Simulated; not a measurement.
# Al4Cu2Mg2Cl, r2SCAN: a self-consistent calculation at fixed positions

Program: an electronic-structure code (development build), plane waves with its own PAW datasets. The cell is a crystal's, with a point defect. It was generated, and needn't be a real material.

## Input

Lengths are in Å, energies in eV and positions fractional. Keys for the starting density, mixing and convergence are left out.

```yaml
crystal:
  lattice:
    - [4.306271, 0.010566, -0.028221]
    - [2.140935, -4.743769, 0.11721]
    - [0.050113, 0.201949, -7.842805]
  atoms:
    - { symbol: Al, position: [0.372302, 0.278733, 0.936337] }
    - { symbol: Al, position: [0.635186, 0.717327, 0.44611] }
    - { symbol: Al, position: [0.663291, 0.70465, 0.060008] }
    - { symbol: Al, position: [0.362222, 0.290472, 0.557607] }
    - { symbol: Cu, position: [0.777832, 0.435422, 0.755633] }
    - { symbol: Cu, position: [0.244968, 0.549996, 0.255619] }
    - { symbol: Mg, position: [0.053634, 0.87364, 0.754497] }
    - { symbol: Mg, position: [0.915995, 0.140404, 0.260516] }
    - { symbol: Cl, position: [0.55537, 0.963599, 0.257589] }
kpoints:
  mp_grid: { grid: [5, 4, 3], shift: [0.5, 0.5, 0.5] }
magnetization:
  spin_polarized: false
scf:
  occupations: { method: fermi_dirac, width: 0.0278 }
  lower_state_search: "off"
hamiltonian:
  pseudopotentials: { kind: paw }
  xc: r2scan
basis:
  ecutwfc: 500
```

## Result

- Free energy: -20355.9925 eV per cell, -2261.7769 eV per atom (its zero depends on the PAW datasets)
- Energy extrapolated to zero smearing: -20355.9878 eV per cell
- Valence electrons: 77
- k-points at the start of the run: 30
- Spin: not polarised

Electrons near each atom are the smooth valence density's integral over a sphere (radii in Å: Al 1.40, Cu 1.40, Mg 1.40, Cl 1.28). The spheres may overlap, only waves up to 11 Å⁻¹ are summed, and the values aren't ionic charges.

| Atom | Electrons |
|---|---|
| Al 1 | 1.90 |
| Al 2 | 2.54 |
| Al 3 | 2.57 |
| Al 4 | 1.93 |
| Cu 5 | 18.51 |
| Cu 6 | 18.59 |
| Mg 7 | 8.77 |
| Mg 8 | 9.24 |
| Cl 9 | 6.88 |

Long-wave Fourier components of the smooth valence density, as its integral over the cell times exp(-iG·r), in electrons:

| h k l | d, Å | Re | Im |
|---|---|---|---|
| 0 0 1 | 7.834 | -0.71 | -6.04 |
| 0 1 0 | 4.744 | -17.0 | -0.79 |
| 0 1 -1 | 4.157 | -2.92 | 3.51 |
| 0 1 1 | 3.965 | 1.99 | -3.22 |
| 1 0 0 | 3.928 | 10.4 | 2.89 |
| 0 0 2 | 3.917 | -49.0 | 4.20 |
| 1 1 0 | 3.914 | 15.4 | 1.13 |
| 1 0 1 | 3.559 | -22.1 | 7.50 |
| 1 1 -1 | 3.516 | -23.8 | -3.77 |
| 1 1 1 | 3.487 | 23.4 | 2.19 |
| 1 0 -1 | 3.465 | 22.3 | -5.73 |
| 0 1 -2 | 3.103 | 13.8 | 1.56 |
| 0 1 2 | 2.944 | 14.7 | 0.15 |
| 1 0 2 | 2.821 | -13.3 | -1.02 |

This state isn't known to be the ground state.
